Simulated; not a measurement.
# CdN2Br2GeLiAl, PBE: a self-consistent calculation at fixed positions

Program: an electronic-structure code (development build), plane waves with its own PAW datasets. The cell is a stack of two films. It was generated, and needn't be a real material.

## Input

Lengths are in Å, energies in eV and positions fractional. Keys for the starting density, mixing and convergence are left out.

```yaml
crystal:
  lattice:
    - [4.16534, -0.054446, -0.068168]
    - [0.078334, -6.032844, 0.125561]
    - [-0.133617, -0.171061, 8.257379]
  atoms:
    - { symbol: Cd, position: [0.778952, 0.178033, 0.072754] }
    - { symbol: "N", position: [0.816442, 0.879723, 0.25974] }
    - { symbol: "N", position: [0.81634, 0.431993, 0.640203] }
    - { symbol: Br, position: [0.244098, 0.451471, 0.223633] }
    - { symbol: Br, position: [0.348903, 0.91149, 0.643028] }
    - { symbol: Ge, position: [0.518184, 0.079092, 0.866125] }
    - { symbol: Li, position: [0.996352, 0.293904, 0.839509] }
    - { symbol: Al, position: [0.032862, 0.791613, 0.847849] }
kpoints:
  mp_grid: { grid: [4, 3, 3], shift: [0.0, 0.0, 0.5] }
magnetization:
  spin_polarized: false
scf:
  occupations: { method: fermi_dirac, width: 0.0197 }
  lower_state_search: "off"
hamiltonian:
  pseudopotentials: { kind: paw }
  xc: pbe
basis:
  ecutwfc: 420
```

## Result

- Free energy: -19612.5650 eV per cell, -2451.5706 eV per atom (its zero depends on the PAW datasets)
- Energy extrapolated to zero smearing: -19612.5546 eV per cell
- Valence electrons: 64
- k-points at the start of the run: 19
- Spin: not polarised

Electrons near each atom are the smooth valence density's integral over a sphere (radii in Å: Cd 1.40, N 1.02, Br 1.40, Ge 1.40, Li 1.40, Al 1.40). The spheres may overlap, only waves up to 11 Å⁻¹ are summed, and the values aren't ionic charges.

| Atom | Electrons |
|---|---|
| Cd 1 | 19.00 |
| N 2 | 4.18 |
| N 3 | 4.22 |
| Br 4 | 5.89 |
| Br 5 | 6.21 |
| Ge 6 | 13.53 |
| Li 7 | 3.41 |
| Al 8 | 1.93 |

Long-wave Fourier components of the smooth valence density, as its integral over the cell times exp(-iG·r), in electrons:

| h k l | d, Å | Re | Im |
|---|---|---|---|
| 0 0 1 | 8.249 | 22.1 | 3.24 |
| 0 1 0 | 6.027 | 17.0 | -20.1 |
| 0 1 1 | 4.967 | 11.7 | -12.6 |
| 0 1 -1 | 4.772 | 13.2 | -24.4 |
| 1 0 0 | 4.163 | -4.00 | 16.4 |
| 0 0 2 | 4.124 | -2.71 | -7.39 |
| 1 0 -1 | 3.767 | -7.78 | 21.9 |
| 1 0 1 | 3.667 | 2.25 | 4.03 |
| 0 1 2 | 3.473 | -1.01 | -2.85 |
| 1 1 0 | 3.469 | 2.81 | 8.11 |
| 1 -1 0 | 3.383 | -23.1 | 6.92 |
| 0 1 -2 | 3.339 | 8.05 | -14.0 |
| 1 1 -1 | 3.202 | -3.35 | 21.0 |
| 1 1 1 | 3.194 | 16.4 | 0.90 |

This state isn't known to be the ground state.
